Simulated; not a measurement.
# GeBaNbH, PBE: a self-consistent calculation at fixed positions

Program: an electronic-structure code (development build), plane waves with its own PAW datasets. The cell is a known structure type with other elements put in, at an estimated volume. It was generated, and needn't be a real material.

## Input

Lengths are in Å, energies in eV and positions fractional. Keys for the starting density, mixing and convergence are left out.

```yaml
crystal:
  lattice:
    - [2.149068, 3.722295, 0.0]
    - [-2.149068, 3.722295, 0.0]
    - [0.0, 0.0, 5.146082]
  atoms:
    - { symbol: Ge, position: [0.3333, 0.3334, 0.4437] }
    - { symbol: Ba, position: [0.0, 0.0, 0.0] }
    - { symbol: Nb, position: [0.6667, 0.6666, 0.5432] }
    - { symbol: H, position: [0.6667, 0.6666, 0.873] }
kpoints:
  mp_grid: { grid: [5, 5, 4], shift: [0.0, 0.0, 0.5] }
magnetization:
  spin_polarized: false
scf:
  occupations: { method: fermi_dirac, width: 0.0121 }
  lower_state_search: "off"
hamiltonian:
  pseudopotentials: { kind: paw }
  xc: pbe
basis:
  ecutwfc: 420
```

## Result

- Free energy: -14812.4932 eV per cell, -3703.1233 eV per atom (its zero depends on the PAW datasets)
- Energy extrapolated to zero smearing: -14812.4914 eV per cell
- Valence electrons: 38
- k-points at the start of the run: 30
- Spin: not polarised

Electrons near each atom are the smooth valence density's integral over a sphere (radii in Å: Ge 1.40, Ba 1.40, Nb 1.40, H 0.66). The spheres may overlap, only waves up to 11 Å⁻¹ are summed, and the values aren't ionic charges.

| Atom | Electrons |
|---|---|
| Ge 1 | 13.27 |
| Ba 2 | 7.45 |
| Nb 3 | 11.55 |
| H 4 | 0.75 |

Long-wave Fourier components of the smooth valence density, as its integral over the cell times exp(-iG·r), in electrons:

| h k l | d, Å | Re | Im |
|---|---|---|---|
| 0 0 1 | 5.146 | -14.0 | -0.81 |
| 1 0 0 | 3.722 | -5.19 | -1.47 |
| 1 1 0 | 3.722 | -5.19 | 1.47 |
| 0 1 0 | 3.722 | -5.20 | -1.47 |
| 1 0 1 | 3.016 | 6.06 | 3.18 |
| 1 0 -1 | 3.016 | 16.0 | 2.24 |
| 1 1 1 | 3.016 | 16.0 | -2.24 |
| 1 1 -1 | 3.016 | 6.06 | -3.18 |
| 0 1 1 | 3.016 | 6.07 | 3.18 |
| 0 1 -1 | 3.016 | 16.1 | 2.24 |
| 0 0 2 | 2.573 | 13.9 | 3.61 |
| 2 1 0 | 2.149 | 13.8 | 0.00 |
| 1 -1 0 | 2.149 | 13.8 | 0.00 |
| 1 2 0 | 2.149 | 13.8 | 0.00 |

This state isn't known to be the ground state.
